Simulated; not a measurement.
# I5Y2, a composed functional: a self-consistent calculation at fixed positions

Program: an electronic-structure code (development build), plane waves with its own PAW datasets. The cell is a crystal's, with a point defect. It was generated, and needn't be a real material.

## Input

Lengths are in Å, energies in eV and positions fractional. Keys for the starting density, mixing and convergence are left out.

```yaml
crystal:
  lattice:
    - [7.304992, 0.004955, 0.131915]
    - [-3.648205, 6.357089, -0.094864]
    - [-3.528426, 2.086347, 6.754348]
  atoms:
    - { symbol: I, position: [0.063574, 0.577904, 0.257815] }
    - { symbol: I, position: [0.422689, 0.255329, 0.258168] }
    - { symbol: I, position: [0.750562, 0.933484, 0.263791] }
    - { symbol: I, position: [0.926013, 0.421363, 0.735116] }
    - { symbol: I, position: [0.601865, 0.745805, 0.751591] }
    - { symbol: "Y", position: [0.146226, 0.80991, 0.502899] }
    - { symbol: "Y", position: [0.825116, 0.173313, 0.49973] }
kpoints:
  mp_grid: { grid: [3, 3, 3], shift: [0.0, 0.5, 0.0] }
magnetization:
  spin_polarized: false
scf:
  occupations: { method: fermi_dirac }
  lower_state_search: "off"
hamiltonian:
  pseudopotentials: { kind: paw }
  xc: { exchange: r2scan, correlation: pbe }
basis:
  ecutwfc: 500
```

## Result

- Free energy: -45365.6304 eV per cell, -6480.8043 eV per atom (its zero depends on the PAW datasets)
- Energy extrapolated to zero smearing: -45365.5593 eV per cell
- Valence electrons: 107
- k-points at the start of the run: 14
- Spin: not polarised

Electrons near each atom are the smooth valence density's integral over a sphere (radii in Å: I 1.40, Y 1.40). The spheres may overlap, only waves up to 11 Å⁻¹ are summed, and the values aren't ionic charges.

| Atom | Electrons |
|---|---|
| I 1 | 15.22 |
| I 2 | 15.15 |
| I 3 | 15.19 |
| I 4 | 15.26 |
| I 5 | 15.15 |
| Y 6 | 8.83 |
| Y 7 | 8.91 |

Long-wave Fourier components of the smooth valence density, as its integral over the cell times exp(-iG·r), in electrons:

| h k l | d, Å | Re | Im |
|---|---|---|---|
| 0 0 1 | 6.826 | -22.2 | -15.1 |
| 1 0 0 | 6.100 | 11.1 | 18.5 |
| 0 1 0 | 6.089 | -6.19 | 6.33 |
| 1 -1 -1 | 5.986 | 23.2 | 4.19 |
| 1 -1 0 | 5.471 | -15.7 | 10.7 |
| 0 1 1 | 5.380 | -15.5 | -12.5 |
| 1 0 -1 | 5.325 | 2.69 | -2.70 |
| 1 0 1 | 4.035 | -19.6 | -1.13 |
| 0 1 -1 | 4.006 | 3.37 | 11.5 |
| 1 -1 -2 | 3.912 | -0.60 | -12.4 |
| 1 1 0 | 3.669 | -18.5 | 13.2 |
| 1 -2 -1 | 3.664 | -24.0 | 8.34 |
| 2 -1 -1 | 3.651 | -7.38 | -8.51 |
| 1 -1 1 | 3.496 | -2.12 | -3.34 |

This state isn't known to be the ground state.
